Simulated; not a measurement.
# TeP, a composed functional: a self-consistent calculation at fixed positions

Program: an electronic-structure code (development build), plane waves with its own PAW datasets. The cell is disordered. It was generated, and needn't be a real material.

## Input

Lengths are in Å, energies in eV and positions fractional. Keys for the starting density, mixing and convergence are left out.

```yaml
crystal:
  lattice:
    - [3.651649, 0.289276, 0.168516]
    - [0.148761, 3.757866, -0.090627]
    - [0.57487, -0.721993, 3.939925]
  atoms:
    - { symbol: Te, position: [0.450246, 0.1034, 0.206987] }
    - { symbol: P, position: [0.057082, 0.722696, 0.695013] }
kpoints:
  mp_grid: { grid: [5, 5, 5], shift: [0.0, 0.5, 0.5] }
magnetization:
  spin_polarized: false
scf:
  occupations: { method: gaussian, width: 0.0334 }
  lower_state_search: "off"
hamiltonian:
  pseudopotentials: { kind: paw }
  xc:
    exchange: { pbe: { weight: 1.0, kappa: 1.234, mu: 0.2425 } }
    correlation: pbe
basis:
  ecutwfc: 420
```

## Result

- Free energy: -7768.7632 eV per cell, -3884.3816 eV per atom (its zero depends on the PAW datasets)
- Energy extrapolated to zero smearing: -7768.7623 eV per cell
- Valence electrons: 21
- k-points at the start of the run: 63
- Spin: not polarised

Electrons near each atom are the smooth valence density's integral over a sphere (radii in Å: Te 1.40, P 1.39). The spheres may overlap, only waves up to 11 Å⁻¹ are summed, and the values aren't ionic charges.

| Atom | Electrons |
|---|---|
| Te 1 | 13.90 |
| P 2 | 4.07 |

Long-wave Fourier components of the smooth valence density, as its integral over the cell times exp(-iG·r), in electrons:

| h k l | d, Å | Re | Im |
|---|---|---|---|
| 0 0 1 | 3.888 | 2.10 | -8.35 |
| 0 1 0 | 3.644 | 8.21 | -4.13 |
| 1 0 0 | 3.568 | -7.94 | -4.11 |
| 0 1 -1 | 3.011 | 9.10 | 5.36 |
| 1 0 1 | 2.938 | -5.00 | 9.21 |
| 1 1 0 | 2.775 | -7.94 | 4.25 |
| 0 1 1 | 2.406 | -3.52 | -7.39 |
| 1 0 -1 | 2.400 | -0.23 | -8.12 |
| 1 -1 0 | 2.371 | -4.60 | -6.71 |
| 1 -1 1 | 2.331 | -6.10 | 2.26 |
| 1 1 -1 | 2.272 | -3.45 | -6.11 |
| 1 1 1 | 2.245 | -0.14 | 6.82 |
| 0 0 2 | 1.944 | -5.10 | -3.10 |
| 0 1 -2 | 1.898 | -2.08 | 5.03 |

This state isn't known to be the ground state.
